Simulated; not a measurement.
# CsBeH3, a composed functional: a self-consistent calculation at fixed positions

Program: an electronic-structure code (development build), plane waves with its own PAW datasets. The cell is a known structure type with other elements put in, then strained and with its atoms displaced. It was generated, and needn't be a real material.

## Input

Lengths are in Å, energies in eV and positions fractional. Keys for the starting density, mixing and convergence are left out.

```yaml
crystal:
  lattice:
    - [3.781267, -0.0092, 0.050435]
    - [-0.0092, 3.723997, -0.002875]
    - [0.050435, -0.002875, 3.684907]
  atoms:
    - { symbol: Cs, position: [0.508037, 0.514636, 0.504647] }
    - { symbol: Be, position: [0.021972, 0.987854, 0.971398] }
    - { symbol: H, position: [0.99702, 0.996692, 0.463114] }
    - { symbol: H, position: [0.526389, 0.032066, 0.010507] }
    - { symbol: H, position: [0.001682, 0.504229, 0.985496] }
kpoints:
  mp_grid: { grid: [5, 5, 5], shift: [0.5, 0.5, 0.0] }
magnetization:
  spin_polarized: false
scf:
  occupations: { method: fermi_dirac, width: 0.0164 }
  lower_state_search: "off"
hamiltonian:
  pseudopotentials: { kind: paw }
  xc: { exchange: r2scan, correlation: pbe }
basis:
  ecutwfc: 500
```

## Result

- Free energy: -5825.6548 eV per cell, -1165.1310 eV per atom (its zero depends on the PAW datasets)
- Energy extrapolated to zero smearing: -5825.6548 eV per cell
- Valence electrons: 14
- k-points at the start of the run: 63
- Spin: not polarised

Electrons near each atom are the smooth valence density's integral over a sphere (radii in Å: Cs 1.40, Be 1.31, H 0.66). The spheres may overlap, only waves up to 11 Å⁻¹ are summed, and the values aren't ionic charges.

| Atom | Electrons |
|---|---|
| Cs 1 | 6.87 |
| Be 2 | 1.54 |
| H 3 | 0.67 |
| H 4 | 0.67 |
| H 5 | 0.67 |

Long-wave Fourier components of the smooth valence density, as its integral over the cell times exp(-iG·r), in electrons:

| h k l | d, Å | Re | Im |
|---|---|---|---|
| 1 0 0 | 3.780 | -2.78 | 0.27 |
| 0 1 0 | 3.724 | -2.73 | 0.34 |
| 0 0 1 | 3.684 | -2.67 | 0.07 |
| 1 0 1 | 2.675 | 1.85 | -0.13 |
| 1 -1 0 | 2.659 | 1.78 | -0.01 |
| 1 1 0 | 2.647 | 1.78 | 0.00 |
| 0 1 -1 | 2.621 | 1.70 | 0.00 |
| 0 1 1 | 2.617 | 1.66 | -0.56 |
| 1 0 -1 | 2.603 | 1.66 | 0.04 |
| 1 -1 1 | 2.177 | -2.65 | -0.20 |
| 1 1 1 | 2.168 | -2.56 | 0.26 |
| 1 -1 -1 | 2.136 | -2.50 | 0.03 |
| 1 1 -1 | 2.131 | -2.45 | 0.46 |
| 2 0 0 | 1.890 | 1.63 | -0.16 |

This state isn't known to be the ground state.
